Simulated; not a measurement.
# CaRbMgAs2, r2SCAN: a self-consistent calculation at fixed positions

Program: an electronic-structure code (development build), plane waves with its own PAW datasets. The cell is a crystal's, with a point defect. It was generated, and needn't be a real material.

## Input

Lengths are in Å, energies in eV and positions fractional. Keys for the starting density, mixing and convergence are left out.

```yaml
crystal:
  lattice:
    - [2.324062, 4.067356, 0.024431]
    - [-2.38371, 4.101794, 0.030357]
    - [-0.009736, 0.051966, 7.770473]
  atoms:
    - { symbol: Ca, position: [0.006314, 0.97229, 0.001856] }
    - { symbol: Rb, position: [0.327317, 0.325285, 0.621251] }
    - { symbol: Mg, position: [0.68506, 0.665362, 0.367961] }
    - { symbol: As, position: [0.32642, 0.3361, 0.269397] }
    - { symbol: As, position: [0.69475, 0.684135, 0.737233] }
kpoints:
  mp_grid: { grid: [5, 5, 3], shift: [0.0, 0.0, 0.0] }
magnetization:
  spin_polarized: false
scf:
  occupations: { method: fermi_dirac }
  lower_state_search: "off"
hamiltonian:
  pseudopotentials: { kind: paw }
  xc: r2scan
basis:
  ecutwfc: 500
```

## Result

- Free energy: -16756.2972 eV per cell, -3351.2594 eV per atom (its zero depends on the PAW datasets)
- Energy extrapolated to zero smearing: -16756.2234 eV per cell
- Valence electrons: 59
- k-points at the start of the run: 38
- Spin: not polarised

Electrons near each atom are the smooth valence density's integral over a sphere (radii in Å: Ca 1.40, Rb 1.40, Mg 1.40, As 1.40). The spheres may overlap, only waves up to 11 Å⁻¹ are summed, and the values aren't ionic charges.

| Atom | Electrons |
|---|---|
| Ca 1 | 8.23 |
| Rb 2 | 7.69 |
| Mg 3 | 8.78 |
| As 4 | 14.09 |
| As 5 | 14.05 |

Long-wave Fourier components of the smooth valence density, as its integral over the cell times exp(-iG·r), in electrons:

| h k l | d, Å | Re | Im |
|---|---|---|---|
| 0 0 1 | 7.770 | -5.93 | -1.45 |
| 0 1 0 | 4.104 | -11.0 | 3.64 |
| 1 1 0 | 4.084 | -16.2 | 1.24 |
| 1 0 0 | 4.053 | -8.60 | 2.61 |
| 0 0 2 | 3.885 | -16.8 | 3.12 |
| 0 1 1 | 3.643 | -0.43 | 2.78 |
| 1 1 1 | 3.635 | 22.8 | 0.34 |
| 0 1 -1 | 3.616 | 23.6 | -2.12 |
| 1 0 1 | 3.600 | -1.34 | 0.52 |
| 1 1 -1 | 3.595 | 2.85 | 2.47 |
| 1 0 -1 | 3.587 | 23.3 | -3.21 |
| 0 1 2 | 2.834 | 8.19 | -2.87 |
| 1 1 2 | 2.834 | 22.9 | -2.19 |
| 1 0 2 | 2.811 | 6.79 | -3.15 |

This state isn't known to be the ground state.
